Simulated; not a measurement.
# CZrF6, PBE: a self-consistent calculation at fixed positions

Program: an electronic-structure code (development build), plane waves with its own PAW datasets. The cell is a known structure type with other elements put in, then strained and with its atoms displaced. It was generated, and needn't be a real material.

## Input

Lengths are in Å, energies in eV and positions fractional. Keys for the starting density, mixing and convergence are left out.

```yaml
crystal:
  lattice:
    - [0.024312, 3.952746, 4.101779]
    - [3.836046, 0.093966, 4.032125]
    - [3.913283, 3.960329, 0.016729]
  atoms:
    - { symbol: C, position: [0.016576, 0.99485, 0.997312] }
    - { symbol: Zr, position: [0.489531, 0.494395, 0.513984] }
    - { symbol: F, position: [0.745809, 0.255733, 0.259042] }
    - { symbol: F, position: [0.257225, 0.755326, 0.243609] }
    - { symbol: F, position: [0.264462, 0.766485, 0.752954] }
    - { symbol: F, position: [0.736893, 0.255946, 0.745213] }
    - { symbol: F, position: [0.257204, 0.256003, 0.751344] }
    - { symbol: F, position: [0.731301, 0.755851, 0.244508] }
kpoints:
  mp_grid: { grid: [4, 4, 4], shift: [0.0, 0.0, 0.5] }
magnetization:
  spin_polarized: false
scf:
  occupations: { method: fermi_dirac }
  lower_state_search: "off"
hamiltonian:
  pseudopotentials: { kind: paw }
  xc: pbe
basis:
  ecutwfc: 420
```

## Result

- Free energy: -9284.0355 eV per cell, -1160.5044 eV per atom (its zero depends on the PAW datasets)
- Energy extrapolated to zero smearing: -9284.0355 eV per cell
- Valence electrons: 58
- k-points at the start of the run: 32
- Spin: not polarised

Electrons near each atom are the smooth valence density's integral over a sphere (radii in Å: C 1.06, Zr 1.40, F 0.96). The spheres may overlap, only waves up to 11 Å⁻¹ are summed, and the values aren't ionic charges.

| Atom | Electrons |
|---|---|
| C 1 | 2.79 |
| Zr 2 | 11.05 |
| F 3 | 6.74 |
| F 4 | 6.71 |
| F 5 | 6.71 |
| F 6 | 6.76 |
| F 7 | 6.73 |
| F 8 | 6.68 |

Long-wave Fourier components of the smooth valence density, as its integral over the cell times exp(-iG·r), in electrons:

| h k l | d, Å | Re | Im |
|---|---|---|---|
| 1 1 1 | 4.603 | -6.62 | -0.38 |
| 0 0 1 | 4.579 | -5.35 | 0.70 |
| 1 0 0 | 4.561 | -8.07 | -0.69 |
| 0 1 0 | 4.457 | -5.01 | -0.27 |
| 1 1 0 | 4.058 | 22.1 | -0.86 |
| 1 0 1 | 3.908 | 21.9 | -1.26 |
| 0 1 1 | 3.861 | 21.9 | 0.72 |
| 2 1 1 | 2.846 | -3.39 | -2.50 |
| 1 0 -1 | 2.817 | -3.45 | 0.19 |
| 0 1 -1 | 2.784 | -3.47 | 1.63 |
| 1 1 2 | 2.784 | -3.32 | 1.08 |
| 1 2 1 | 2.778 | -3.11 | 2.47 |
| 1 -1 0 | 2.711 | -3.47 | -0.22 |
| 2 1 0 | 2.445 | -4.15 | -0.71 |

This state isn't known to be the ground state.
